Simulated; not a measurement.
# O10Sr2CsTa3, r2SCAN: a self-consistent calculation at fixed positions

Program: an electronic-structure code (development build), plane waves with its own PAW datasets. The cell is strained, with displaced atoms. It was generated, and needn't be a real material.

## Input

Lengths are in Å, energies in eV and positions fractional. Keys for the starting density, mixing and convergence are left out.

```yaml
crystal:
  lattice:
    - [3.98372116, 0.00068324, 0.00183574]
    - [0.00068324, 3.98722655, -5.534e-05]
    - [0.00731467, -0.00022053, 15.88045767]
  atoms:
    - { symbol: O, position: [0.00566163, 0.49213391, 0.2576885] }
    - { symbol: O, position: [0.51728992, 0.99759596, 0.25547578] }
    - { symbol: O, position: [0.01851349, 0.49823236, 0.74122282] }
    - { symbol: O, position: [0.52572386, 0.99558822, 0.74061407] }
    - { symbol: Sr, position: [0.49474079, 0.49558553, 0.14352549] }
    - { symbol: Sr, position: [0.51345839, 0.48808404, 0.85801444] }
    - { symbol: O, position: [0.00846833, 0.00562464, 0.39987737] }
    - { symbol: O, position: [0.99232595, 0.98845095, 0.6039916] }
    - { symbol: Cs, position: [0.48461537, 0.47841039, 0.50322162] }
    - { symbol: Ta, position: [0.01485245, 0.9935178, 0.28544676] }
    - { symbol: Ta, position: [0.00546252, 0.99323016, 0.71697846] }
    - { symbol: O, position: [0.00437276, 0.01640481, 0.13175548] }
    - { symbol: O, position: [0.00498151, 0.00649638, 0.86724848] }
    - { symbol: O, position: [0.98831215, 0.4902538, 0.00594028] }
    - { symbol: O, position: [0.49888499, 0.99905452, 0.00257595] }
    - { symbol: Ta, position: [0.02807569, 0.0266425, 0.00107073] }
kpoints:
  mp_grid: { grid: [5, 5, 2], shift: [0.0, 0.5, 0.5] }
magnetization:
  spin_polarized: false
scf:
  occupations: { method: fermi_dirac }
  lower_state_search: "off"
hamiltonian:
  pseudopotentials: { kind: paw }
  xc: r2scan
basis:
  ecutwfc: 500
```

## Result

- Free energy: -48338.9642 eV per cell, -3021.1853 eV per atom (its zero depends on the PAW datasets)
- Energy extrapolated to zero smearing: -48338.9642 eV per cell
- Valence electrons: 128
- k-points at the start of the run: 25
- Spin: not polarised

Electrons near each atom are the smooth valence density's integral over a sphere (radii in Å: O 0.95, Sr 1.40, Cs 1.40, Ta 1.40). The spheres may overlap, only waves up to 11 Å⁻¹ are summed, and the values aren't ionic charges.

| Atom | Electrons |
|---|---|
| O 1 | 5.78 |
| O 2 | 5.78 |
| O 3 | 5.79 |
| O 4 | 5.80 |
| Sr 5 | 8.00 |
| Sr 6 | 7.99 |
| O 7 | 5.71 |
| O 8 | 5.74 |
| Cs 9 | 6.68 |
| Ta 10 | 11.66 |
| Ta 11 | 11.84 |
| O 12 | 5.69 |
| O 13 | 5.68 |
| O 14 | 5.83 |
| O 15 | 5.83 |
| Ta 16 | 11.80 |

Long-wave Fourier components of the smooth valence density, as the integral over the cell of the density times exp(-iG·r), in electrons:

| h k l | d, Å | Re | Im |
|---|---|---|---|
| 0 0 1 | 15.880 | 19.8 | -0.11 |
| 0 0 2 | 7.940 | -15.1 | -1.22 |
| 0 0 3 | 5.293 | 11.6 | -0.98 |
| 0 1 0 | 3.987 | 28.9 | -2.92 |
| 1 0 0 | 3.984 | 28.9 | -2.01 |
| 0 0 4 | 3.970 | 24.2 | -0.87 |
| 0 1 -1 | 3.867 | 0.97 | -2.42 |
| 0 1 1 | 3.867 | -0.33 | -2.06 |
| 1 0 1 | 3.865 | -0.97 | -0.46 |
| 1 0 -1 | 3.863 | 1.37 | -0.48 |
| 0 1 -2 | 3.563 | -6.21 | -2.62 |
| 0 1 2 | 3.563 | -5.34 | -2.12 |
| 1 0 2 | 3.562 | -5.81 | -1.05 |
| 1 0 -2 | 3.559 | -5.94 | -1.33 |

This state isn't known to be the ground state.
